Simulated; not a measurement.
# PbTiO3, r2SCAN with spin-orbit coupling: a self-consistent calculation at fixed positions

Program: an electronic-structure code (development build), plane waves with its own PAW datasets. The cell matches entry 2107522 of the Crystallography Open Database, at 0.994 times its volume per atom.

## Input

Lengths are in Å, energies in eV and positions fractional. Keys for the starting density, mixing and convergence are left out.

```yaml
crystal:
  lattice:
    - [3.896089, 0.0, 0.0]
    - [0.0, 3.896089, 0.0]
    - [0.0, 0.0, 4.131992]
  atoms:
    - { symbol: Pb, position: [0.0, 0.0, 0.0] }
    - { symbol: Ti, position: [0.5, 0.5, 0.5368], spin: 1, spin_axis: [0.0, 0.0, 1.0] }
    - { symbol: O, position: [0.5, 0.5, 0.11] }
    - { symbol: O, position: [0.5, 0.0, 0.609] }
    - { symbol: O, position: [0.0, 0.5, 0.609] }
kpoints:
  mp_grid: { grid: [5, 5, 4], shift: [0.0, 0.0, 0.0] }
magnetization:
  noncollinear: true
  spin_orbit: true
scf:
  occupations: { method: methfessel_paxton, width: 0.2764 }
hamiltonian:
  pseudopotentials: { kind: paw_fr }
  xc: r2scan
basis:
  ecutwfc: 500
```

## Result

- Free energy: -16101.3185 eV per cell, -3220.2637 eV per atom (its zero depends on the PAW datasets)
- Energy extrapolated to zero smearing: -16101.3185 eV per cell
- Valence electrons: 44
- k-points at the start of the run: 19
- Spin: spinor wavefunctions, with every site's spin moment under 0.01 μB

Electrons near each atom are the smooth valence density's integral over a sphere (radii in Å: Pb 1.40, Ti 1.40, O 0.95). The spheres may overlap, only waves up to 11 Å⁻¹ are summed, and the values aren't ionic charges.

| Atom | Electrons |
|---|---|
| Pb 1 | 11.83 |
| Ti 2 | 12.04 |
| O 3 | 5.74 |
| O 4 | 5.75 |
| O 5 | 5.75 |

Long-wave Fourier components of the smooth valence density, as its integral over the cell times exp(-iG·r), in electrons:

| h k l | d, Å | Re | Im |
|---|---|---|---|
| 0 0 1 | 4.132 | -2.98 | 5.21 |
| 0 1 0 | 3.896 | -4.32 | 0.00 |
| 1 0 0 | 3.896 | -4.32 | 0.00 |
| 0 1 1 | 2.835 | 10.3 | 1.20 |
| 0 1 -1 | 2.835 | 10.3 | -1.20 |
| 1 0 1 | 2.835 | 10.3 | 1.20 |
| 1 0 -1 | 2.835 | 10.3 | -1.20 |
| 1 1 0 | 2.755 | 9.18 | 0.00 |
| 1 -1 0 | 2.755 | 9.18 | 0.00 |
| 1 1 1 | 2.292 | 8.29 | -5.65 |
| 1 1 -1 | 2.292 | 8.29 | 5.65 |
| 1 -1 1 | 2.292 | 8.29 | -5.65 |
| 1 -1 -1 | 2.292 | 8.29 | 5.65 |
| 0 0 2 | 2.066 | 10.8 | -11.7 |

This state isn't known to be the ground state.
